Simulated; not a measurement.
# C2H4Cl2FBr, PBE: a self-consistent calculation at fixed positions

Program: an electronic-structure code (development build), plane waves with its own PAW datasets. The cell is a crystal's, with a point defect. It was generated, and needn't be a real material.

## Input

Lengths are in Å, energies in eV and positions fractional. Keys for the starting density, mixing and convergence are left out.

```yaml
crystal:
  lattice:
    - [7.029857, 0.291474, 0.100485]
    - [0.178638, 4.23473, -0.121762]
    - [-1.558489, -0.207564, 5.036256]
  atoms:
    - { symbol: C, position: [0.193422, 0.852059, 0.352863] }
    - { symbol: C, position: [0.808816, 0.363729, 0.644885] }
    - { symbol: H, position: [0.152724, 0.615345, 0.2872] }
    - { symbol: H, position: [0.846162, 0.106986, 0.703776] }
    - { symbol: H, position: [0.263795, 0.887567, 0.568153] }
    - { symbol: H, position: [0.735134, 0.395704, 0.427194] }
    - { symbol: Cl, position: [0.370851, 0.998958, 0.172677] }
    - { symbol: Cl, position: [0.631934, 0.485944, 0.820467] }
    - { symbol: F, position: [0.01377, 0.052834, 0.269082] }
    - { symbol: Br, position: [0.985124, 0.545567, 0.741123] }
kpoints:
  mp_grid: { grid: [3, 4, 4], shift: [0.5, 0.0, 0.5] }
magnetization:
  spin_polarized: false
scf:
  occupations: { method: fermi_dirac }
  lower_state_search: "off"
hamiltonian:
  pseudopotentials: { kind: paw }
  xc: pbe
basis:
  ecutwfc: 420
```

## Result

- Free energy: -6311.9673 eV per cell, -631.1967 eV per atom (its zero depends on the PAW datasets)
- Energy extrapolated to zero smearing: -6311.9673 eV per cell
- Valence electrons: 40
- k-points at the start of the run: 24
- Spin: not polarised

Electrons near each atom are the smooth valence density's integral over a sphere (radii in Å: C 1.06, H 0.66, Cl 1.28, F 0.96, Br 1.40). The spheres may overlap, only waves up to 11 Å⁻¹ are summed, and the values aren't ionic charges.

| Atom | Electrons |
|---|---|
| C 1 | 4.37 |
| C 2 | 4.98 |
| H 3 | 0.90 |
| H 4 | 0.82 |
| H 5 | 0.85 |
| H 6 | 0.83 |
| Cl 7 | 6.19 |
| Cl 8 | 6.39 |
| F 9 | 6.75 |
| Br 10 | 7.17 |

Long-wave Fourier components of the smooth valence density, as its integral over the cell times exp(-iG·r), in electrons:

| h k l | d, Å | Re | Im |
|---|---|---|---|
| 1 0 0 | 6.735 | 7.43 | 0.12 |
| 0 0 1 | 5.051 | -1.97 | -1.16 |
| 1 0 -1 | 4.721 | 7.43 | 1.23 |
| 0 1 0 | 4.218 | 1.34 | -1.07 |
| 1 1 0 | 3.682 | 7.30 | -11.0 |
| 1 0 1 | 3.590 | -15.6 | -2.19 |
| 1 -1 0 | 3.477 | -3.54 | -9.28 |
| 2 0 0 | 3.368 | 2.85 | -0.20 |
| 0 1 -1 | 3.335 | -1.35 | 16.7 |
| 1 1 -1 | 3.312 | -2.27 | 4.03 |
| 2 0 -1 | 3.251 | 0.80 | 2.43 |
| 0 1 1 | 3.149 | 0.90 | -15.6 |
| 1 -1 -1 | 3.002 | 1.02 | 3.80 |
| 1 -1 1 | 2.744 | 3.32 | -3.89 |

This state isn't known to be the ground state.
